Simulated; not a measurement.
# Pt4Er4Ge4, r2SCAN: a self-consistent calculation at fixed positions

Program: an electronic-structure code (development build), plane waves with its own PAW datasets. The cell is a known structure type with other elements put in, at an estimated volume. It was generated, and needn't be a real material.

## Input

Lengths are in Å, energies in eV and positions fractional. Keys for the starting density, mixing and convergence are left out.

```yaml
crystal:
  lattice:
    - [6.980419, 0.0, 0.0]
    - [0.0, 4.16764, 0.0]
    - [0.0, 0.0, 8.035853]
  atoms:
    - { symbol: Pt, position: [0.14473, 0.25, 0.06331] }
    - { symbol: Pt, position: [0.35527, 0.75, 0.56331] }
    - { symbol: Pt, position: [0.64473, 0.25, 0.43669] }
    - { symbol: Pt, position: [0.85527, 0.75, 0.93669] }
    - { symbol: Er, position: [0.02709, 0.25, 0.68275] }
    - { symbol: Er, position: [0.47291, 0.75, 0.18275] }
    - { symbol: Er, position: [0.52709, 0.25, 0.81725] }
    - { symbol: Er, position: [0.97291, 0.75, 0.31725] }
    - { symbol: Ge, position: [0.25502, 0.25, 0.3786] }
    - { symbol: Ge, position: [0.24498, 0.75, 0.8786] }
    - { symbol: Ge, position: [0.75502, 0.25, 0.1214] }
    - { symbol: Ge, position: [0.74498, 0.75, 0.6214] }
kpoints:
  mp_grid: { grid: [3, 4, 3], shift: [0.0, 0.0, 0.0] }
magnetization:
  spin_polarized: false
scf:
  occupations: { method: cold, width: 0.0508 }
hamiltonian:
  pseudopotentials: { kind: paw }
  xc: r2scan
basis:
  ecutwfc: 500
```

## Result

- Free energy: -115756.6626 eV per cell, -9646.3885 eV per atom (its zero depends on the PAW datasets)
- Energy extrapolated to zero smearing: -115756.6474 eV per cell
- Valence electrons: 216
- k-points at the start of the run: 12
- Spin: not polarised

Electrons near each atom are the smooth valence density's integral over a sphere (radii in Å: Pt 1.40, Er 1.40, Ge 1.40). The spheres may overlap, only waves up to 11 Å⁻¹ are summed, and the values aren't ionic charges.

| Atom | Electrons |
|---|---|
| Pt 1 | 17.01 |
| Pt 2 | 17.01 |
| Pt 3 | 17.01 |
| Pt 4 | 17.01 |
| Er 5 | 19.99 |
| Er 6 | 19.99 |
| Er 7 | 19.99 |
| Er 8 | 19.99 |
| Ge 9 | 13.12 |
| Ge 10 | 13.12 |
| Ge 11 | 13.12 |
| Ge 12 | 13.12 |

Long-wave Fourier components of the smooth valence density, as its integral over the cell times exp(-iG·r), in electrons:

| h k l | d, Å | Re | Im |
|---|---|---|---|
| 1 0 1 | 5.270 | 5.12 | 0.00 |
| 1 0 -1 | 5.270 | 5.12 | 0.00 |
| 0 0 2 | 4.018 | -5.28 | 0.00 |
| 0 1 1 | 3.700 | 9.86 | 0.00 |
| 0 1 -1 | 3.700 | -9.86 | 0.00 |
| 2 0 0 | 3.490 | 5.82 | 0.00 |
| 1 0 2 | 3.482 | 6.00 | 0.00 |
| 1 0 -2 | 3.482 | -6.00 | 0.00 |
| 1 1 1 | 3.269 | -0.61 | 0.00 |
| 1 1 -1 | 3.269 | -0.61 | 0.00 |
| 1 -1 1 | 3.269 | 0.61 | 0.00 |
| 1 -1 -1 | 3.269 | 0.61 | 0.00 |
| 2 0 1 | 3.201 | 2.80 | 0.00 |
| 2 0 -1 | 3.201 | -2.80 | 0.00 |

This state isn't known to be the ground state.
